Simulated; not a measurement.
# NaH, PBE: a self-consistent calculation at fixed positions

Program: an electronic-structure code (development build), plane waves with its own PAW datasets. The cell is strained, with displaced atoms. It was generated, and needn't be a real material.

## Input

Lengths are in Å, energies in eV and positions fractional. Keys for the starting density, mixing and convergence are left out.

```yaml
crystal:
  lattice:
    - [0.104768, 2.579618, 2.473417]
    - [2.487978, 0.07257, 2.505615]
    - [2.496238, 2.620076, 0.06431]
  atoms:
    - { symbol: Na, position: [0.020686, 0.953529, 0.013561] }
    - { symbol: H, position: [0.520847, 0.520212, 0.444723] }
kpoints:
  mp_grid: { grid: [6, 6, 6], shift: [0.0, 0.5, 0.5] }
magnetization:
  spin_polarized: false
scf:
  occupations: { method: fermi_dirac, width: 0.0915 }
  lower_state_search: "off"
hamiltonian:
  pseudopotentials: { kind: paw }
  xc: pbe
basis:
  ecutwfc: 420
```

## Result

- Free energy: -1502.6414 eV per cell, -751.3207 eV per atom (its zero depends on the PAW datasets)
- Energy extrapolated to zero smearing: -1502.6414 eV per cell
- Valence electrons: 10
- k-points at the start of the run: 108
- Spin: not polarised

Electrons near each atom are the smooth valence density's integral over a sphere (radii in Å: Na 1.40, H 0.66). The spheres may overlap, only waves up to 11 Å⁻¹ are summed, and the values aren't ionic charges.

| Atom | Electrons |
|---|---|
| Na 1 | 8.25 |
| H 2 | 0.61 |

Long-wave Fourier components of the smooth valence density, as its integral over the cell times exp(-iG·r), in electrons:

| h k l | d, Å | Re | Im |
|---|---|---|---|
| 1 1 1 | 2.963 | 5.79 | 0.43 |
| 0 0 1 | 2.860 | 5.77 | -0.83 |
| 0 1 0 | 2.852 | 5.47 | 1.98 |
| 1 0 0 | 2.799 | 5.66 | -0.74 |
| 1 0 1 | 2.561 | 6.75 | -1.18 |
| 1 1 0 | 2.456 | 6.63 | 0.81 |
| 0 1 1 | 2.437 | 6.55 | 1.38 |
| 1 1 2 | 1.806 | 5.23 | 0.11 |
| 2 1 1 | 1.783 | 5.18 | -0.27 |
| 1 2 1 | 1.764 | 4.81 | 1.71 |
| 0 1 -1 | 1.763 | 4.76 | 1.61 |
| 1 -1 0 | 1.727 | 4.61 | -1.92 |
| 1 0 -1 | 1.697 | 4.88 | -0.35 |
| 2 1 2 | 1.562 | 3.92 | -0.66 |

This state isn't known to be the ground state.
